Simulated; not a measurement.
# Ca2Pd6O8, r2SCAN: a self-consistent calculation at fixed positions

Program: an electronic-structure code (development build), plane waves with its own PAW datasets. The cell is strained, with displaced atoms. It was generated, and needn't be a real material.

## Input

Lengths are in Å, energies in eV and positions fractional. Keys for the starting density, mixing and convergence are left out.

```yaml
crystal:
  lattice:
    - [5.883926, -0.039699, 0.012983]
    - [-0.039699, 5.829313, 0.025415]
    - [0.012983, 0.025415, 5.854242]
  atoms:
    - { symbol: Ca, position: [0.006269, 0.012334, 0.007324] }
    - { symbol: Ca, position: [0.486466, 0.515769, 0.492858] }
    - { symbol: Pd, position: [0.25434, 0.992906, 0.502788] }
    - { symbol: Pd, position: [0.492967, 0.753375, 0.990049] }
    - { symbol: Pd, position: [0.748791, 0.998311, 0.498344] }
    - { symbol: Pd, position: [0.494217, 0.253831, 0.976825] }
    - { symbol: Pd, position: [0.996919, 0.512877, 0.760419] }
    - { symbol: Pd, position: [0.98832, 0.501841, 0.25873] }
    - { symbol: O, position: [0.257175, 0.25306, 0.244682] }
    - { symbol: O, position: [0.233324, 0.744229, 0.728087] }
    - { symbol: O, position: [0.741122, 0.730848, 0.256243] }
    - { symbol: O, position: [0.74124, 0.239936, 0.763349] }
    - { symbol: O, position: [0.747535, 0.756988, 0.754834] }
    - { symbol: O, position: [0.743514, 0.25304, 0.257253] }
    - { symbol: O, position: [0.257589, 0.252333, 0.738893] }
    - { symbol: O, position: [0.24359, 0.755635, 0.237242] }
kpoints:
  mp_grid: { grid: [3, 3, 3], shift: [0.0, 0.0, 0.5] }
magnetization:
  spin_polarized: false
scf:
  occupations: { method: cold, width: 0.0193 }
  lower_state_search: "off"
hamiltonian:
  pseudopotentials: { kind: paw }
  xc: r2scan
basis:
  ecutwfc: 500
```

## Result

- Free energy: -50106.1861 eV per cell, -3131.6366 eV per atom (its zero depends on the PAW datasets)
- Energy extrapolated to zero smearing: -50106.1860 eV per cell
- Valence electrons: 176
- k-points at the start of the run: 14
- Spin: not polarised

Electrons near each atom are the smooth valence density's integral over a sphere (radii in Å: Ca 1.40, Pd 1.40, O 0.95). The spheres may overlap, only waves up to 11 Å⁻¹ are summed, and the values aren't ionic charges.

| Atom | Electrons |
|---|---|
| Ca 1 | 8.45 |
| Ca 2 | 8.50 |
| Pd 3 | 17.51 |
| Pd 4 | 17.38 |
| Pd 5 | 17.42 |
| Pd 6 | 17.60 |
| Pd 7 | 17.47 |
| Pd 8 | 17.48 |
| O 9 | 5.64 |
| O 10 | 5.73 |
| O 11 | 5.66 |
| O 12 | 5.68 |
| O 13 | 5.68 |
| O 14 | 5.65 |
| O 15 | 5.68 |
| O 16 | 5.67 |

Long-wave Fourier components of the smooth valence density, as its integral over the cell times exp(-iG·r), in electrons:

| h k l | d, Å | Re | Im |
|---|---|---|---|
| 1 0 0 | 5.883 | -1.19 | -0.80 |
| 0 0 1 | 5.854 | -0.40 | 2.52 |
| 0 1 0 | 5.829 | -0.39 | 2.44 |
| 1 -1 0 | 4.169 | -15.1 | -2.32 |
| 1 0 1 | 4.159 | -12.2 | -2.68 |
| 0 1 1 | 4.149 | -14.1 | -1.12 |
| 1 0 -1 | 4.141 | -14.4 | 2.21 |
| 1 1 0 | 4.113 | -13.9 | 0.43 |
| 0 1 -1 | 4.112 | -14.3 | -3.18 |
| 1 -1 -1 | 3.401 | -0.09 | -0.31 |
| 1 -1 1 | 3.391 | 1.32 | -1.26 |
| 1 1 1 | 3.380 | -4.24 | -1.42 |
| 1 1 -1 | 3.351 | 4.39 | 0.06 |
| 2 0 0 | 2.942 | -0.92 | 3.01 |

This state isn't known to be the ground state.
